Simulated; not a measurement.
# Ag5Ba2LaS6, PBE: a self-consistent calculation at fixed positions

Program: an electronic-structure code (development build), plane waves with its own PAW datasets. The cell is a slab in vacuum. It was generated, and needn't be a real material.

## Input

Lengths are in Å, energies in eV and positions fractional. Keys for the starting density, mixing and convergence are left out.

```yaml
crystal:
  lattice:
    - [4.238186, 0.0, 0.0]
    - [-2.243213, 6.993288, 0.0]
    - [0.0, 0.0, 26.49894709]
  atoms:
    - { symbol: Ag, position: [0.042055, 0.084311, 0.44732482] }
    - { symbol: Ag, position: [0.021217, 0.067014, 0.66342276] }
    - { symbol: Ag, position: [0.016806, 0.080601, 0.55447547] }
    - { symbol: Ba, position: [0.271502, 0.613269, 0.67857438] }
    - { symbol: Ba, position: [0.758766, 0.53722, 0.43072385] }
    - { symbol: La, position: [0.50631, 0.018244, 0.34180675] }
    - { symbol: S, position: [0.176828, 0.374389, 0.5121718] }
    - { symbol: S, position: [0.864105, 0.771825, 0.597368] }
    - { symbol: S, position: [0.120979, 0.280599, 0.36165462] }
    - { symbol: S, position: [0.858501, 0.738447, 0.32142562] }
    - { symbol: Ag, position: [0.366231, 0.766414, 0.53708602] }
    - { symbol: Ag, position: [0.689569, 0.37817, 0.56907105] }
    - { symbol: S, position: [0.430034, 0.872576, 0.44637044] }
    - { symbol: S, position: [0.624959, 0.28045, 0.66355858] }
kpoints:
  mp_grid: { grid: [5, 3, 1], shift: [0.5, 0.0, 0.0] }
magnetization:
  spin_polarized: false
scf:
  occupations: { method: fermi_dirac }
hamiltonian:
  pseudopotentials: { kind: paw }
  xc: pbe
basis:
  ecutwfc: 420
```

## Result

- Free energy: -61526.1039 eV per cell, -4394.7217 eV per atom (its zero depends on the PAW datasets)
- Energy extrapolated to zero smearing: -61526.0533 eV per cell
- Valence electrons: 162
- k-points at the start of the run: 8
- Spin: not polarised

Electrons near each atom are the smooth valence density's integral over a sphere (radii in Å: Ag 1.40, Ba 1.40, La 1.40, S 1.32). The spheres may overlap, only waves up to 11 Å⁻¹ are summed, and the values aren't ionic charges.

| Atom | Electrons |
|---|---|
| Ag 1 | 18.06 |
| Ag 2 | 17.97 |
| Ag 3 | 18.15 |
| Ba 4 | 7.33 |
| Ba 5 | 7.35 |
| La 6 | 8.16 |
| S 7 | 5.40 |
| S 8 | 5.32 |
| S 9 | 5.31 |
| S 10 | 5.20 |
| Ag 11 | 17.99 |
| Ag 12 | 18.01 |
| S 13 | 5.35 |
| S 14 | 5.27 |

Long-wave Fourier components of the smooth valence density, as its integral over the cell times exp(-iG·r), in electrons:

| h k l | d, Å | Re | Im |
|---|---|---|---|
| 0 0 1 | 26.499 | -126 | 21.3 |
| 0 0 2 | 13.249 | 49.9 | -27.6 |
| 0 0 3 | 8.833 | 4.74 | 19.4 |
| 0 1 0 | 6.993 | 28.9 | -13.1 |
| 0 1 1 | 6.762 | -14.8 | 9.47 |
| 0 1 -1 | 6.762 | -28.0 | 11.2 |
| 0 0 4 | 6.625 | -10.5 | -10.5 |
| 0 1 2 | 6.185 | -0.40 | -0.51 |
| 0 1 -2 | 6.185 | 11.4 | -5.44 |
| 0 1 3 | 5.483 | 4.23 | -11.5 |
| 0 1 -3 | 5.483 | 6.70 | -0.24 |
| 0 0 5 | 5.300 | -6.72 | 11.7 |
| 0 1 4 | 4.809 | 3.57 | 20.4 |
| 0 1 -4 | 4.809 | -10.2 | 1.16 |

This state isn't known to be the ground state.
